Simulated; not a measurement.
# Ru2C2F6, RPBE: a self-consistent calculation at fixed positions

Program: an electronic-structure code (development build), plane waves with its own PAW datasets. The cell is a known structure type with other elements put in, then strained and with its atoms displaced. It was generated, and needn't be a real material.

## Input

Lengths are in Å, energies in eV and positions fractional. Keys for the starting density, mixing and convergence are left out.

```yaml
crystal:
  lattice:
    - [4.814733, -0.04968, -0.147526]
    - [-2.450391, 4.606846, 0.125534]
    - [-2.57883, 1.61584, 5.643229]
  atoms:
    - { symbol: Ru, position: [0.003035, 0.991162, 0.007757] }
    - { symbol: Ru, position: [0.506497, 0.498799, 0.502248] }
    - { symbol: C, position: [0.255347, 0.74878, 0.758797] }
    - { symbol: C, position: [0.747313, 0.258544, 0.248009] }
    - { symbol: F, position: [0.986323, 0.485167, 0.747127] }
    - { symbol: F, position: [0.527791, 0.744405, 0.754134] }
    - { symbol: F, position: [0.248449, 0.037294, 0.743918] }
    - { symbol: F, position: [0.034407, 0.532995, 0.253118] }
    - { symbol: F, position: [0.475247, 0.254965, 0.245249] }
    - { symbol: F, position: [0.751963, 0.969601, 0.251434] }
kpoints:
  mp_grid: { grid: [5, 4, 3], shift: [0.5, 0.0, 0.5] }
magnetization:
  spin_polarized: false
scf:
  occupations: { method: methfessel_paxton, width: 0.0422 }
  lower_state_search: "off"
hamiltonian:
  pseudopotentials: { kind: paw }
  xc: rpbe
basis:
  ecutwfc: 420
```

## Result

- Free energy: -17113.2207 eV per cell, -1711.3221 eV per atom (its zero depends on the PAW datasets)
- Energy extrapolated to zero smearing: -17113.2203 eV per cell
- Valence electrons: 82
- k-points at the start of the run: 31
- Spin: not polarised

Electrons near each atom are the smooth valence density's integral over a sphere (radii in Å: Ru 1.40, C 1.06, F 0.96). The spheres may overlap, only waves up to 11 Å⁻¹ are summed, and the values aren't ionic charges.

| Atom | Electrons |
|---|---|
| Ru 1 | 14.81 |
| Ru 2 | 14.85 |
| C 3 | 4.95 |
| C 4 | 4.87 |
| F 5 | 6.83 |
| F 6 | 6.85 |
| F 7 | 6.73 |
| F 8 | 6.79 |
| F 9 | 6.90 |
| F 10 | 6.72 |

Long-wave Fourier components of the smooth valence density, as its integral over the cell times exp(-iG·r), in electrons:

| h k l | d, Å | Re | Im |
|---|---|---|---|
| 0 0 1 | 5.544 | 0.07 | -0.51 |
| 0 1 0 | 4.391 | -0.65 | 1.04 |
| 1 -1 -1 | 4.219 | 0.21 | -0.16 |
| 1 0 0 | 4.055 | 0.02 | -0.37 |
| 0 1 1 | 4.050 | 10.8 | 0.11 |
| 1 0 -1 | 3.831 | 9.22 | 0.05 |
| 1 -1 0 | 3.719 | 10.8 | -1.27 |
| 1 -1 -2 | 3.084 | 31.4 | 0.26 |
| 0 1 -1 | 3.046 | 30.5 | 1.48 |
| 1 0 1 | 2.904 | 29.5 | -1.12 |
| 0 0 2 | 2.772 | -15.8 | -1.26 |
| 0 1 2 | 2.720 | -0.53 | -0.84 |
| 1 0 -2 | 2.668 | 0.11 | 1.26 |
| 1 -2 -1 | 2.600 | 7.93 | -1.14 |

This state isn't known to be the ground state.
